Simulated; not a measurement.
# Ag2Mo2Se4, RPBE +U: a self-consistent calculation at fixed positions

Program: an electronic-structure code (development build), plane waves with its own PAW datasets. The cell is a known structure type with other elements put in, at an estimated volume. It was generated, and needn't be a real material.

## Input

Lengths are in Å, energies in eV and positions fractional. Keys for the starting density, mixing and convergence are left out.

```yaml
crystal:
  lattice:
    - [0.0, 5.874683, 0.0]
    - [5.874683, 0.0, 0.0]
    - [2.937341, 2.937341, -5.334872]
  atoms:
    - { symbol: Ag, position: [0.0, 0.0, 0.0] }
    - { symbol: Ag, position: [0.75, 0.25, 0.5] }
    - { symbol: Mo, position: [0.5, 0.5, 0.0] }
    - { symbol: Mo, position: [0.25, 0.75, 0.5] }
    - { symbol: Se, position: [0.375, 0.4133, 0.75] }
    - { symbol: Se, position: [0.5867, 0.125, 0.25] }
    - { symbol: Se, position: [0.875, 0.8367, 0.75] }
    - { symbol: Se, position: [0.1633, 0.625, 0.25] }
kpoints:
  mp_grid: { grid: [4, 4, 4], shift: [0.0, 0.0, 0.0] }
magnetization:
  spin_polarized: false
scf:
  occupations: { method: fermi_dirac, width: 0.0184 }
  lower_state_search: "off"
hamiltonian:
  pseudopotentials: { kind: paw }
  xc: rpbe
  hubbard:
    projectors: all-electron-ortho-atomic
    sites: [{ species: Mo, l: d, u_eff: 2.6 }]
basis:
  ecutwfc: 420
```

## Result

- Free energy: -47016.1506 eV per cell, -5877.0188 eV per atom (its zero depends on the PAW datasets)
- Energy extrapolated to zero smearing: -47016.1467 eV per cell
- Valence electrons: 130
- k-points at the start of the run: 13
- Spin: not polarised

Electrons near each atom are the smooth valence density's integral over a sphere (radii in Å: Ag 1.40, Mo 1.40, Se 1.40). The spheres may overlap, only waves up to 11 Å⁻¹ are summed, and the values aren't ionic charges.

| Atom | Electrons |
|---|---|
| Ag 1 | 18.09 |
| Ag 2 | 18.09 |
| Mo 3 | 13.03 |
| Mo 4 | 13.03 |
| Se 5 | 15.44 |
| Se 6 | 15.44 |
| Se 7 | 15.44 |
| Se 8 | 15.44 |

Eigenvalues of the Hubbard occupation matrices (for one spin):

- Mo 3 4d: 0.40 0.40 0.45 0.66 0.81
- Mo 4 4d: 0.40 0.40 0.45 0.66 0.81

Long-wave Fourier components of the smooth valence density, as its integral over the cell times exp(-iG·r), in electrons:

| h k l | d, Å | Re | Im |
|---|---|---|---|
| 0 1 1 | 5.146 | 0.43 | 0.43 |
| 1 0 1 | 5.146 | 0.43 | -0.43 |
| 0 1 0 | 5.146 | 0.43 | -0.43 |
| 1 0 0 | 5.146 | 0.43 | 0.43 |
| 1 1 2 | 3.278 | 43.6 | -44.7 |
| 1 1 0 | 3.278 | 43.6 | 44.7 |
| 1 -1 1 | 3.278 | 43.6 | 44.7 |
| 1 -1 -1 | 3.278 | 43.6 | -44.7 |
| 0 1 2 | 3.042 | 8.57 | -8.57 |
| 1 0 2 | 3.042 | 8.57 | 8.57 |
| 0 1 -1 | 3.042 | 8.57 | 8.57 |
| 1 0 -1 | 3.042 | 8.57 | -8.57 |
| 0 2 1 | 2.937 | -0.34 | 0.00 |
| 2 0 1 | 2.937 | -0.34 | 0.00 |

This state isn't known to be the ground state.
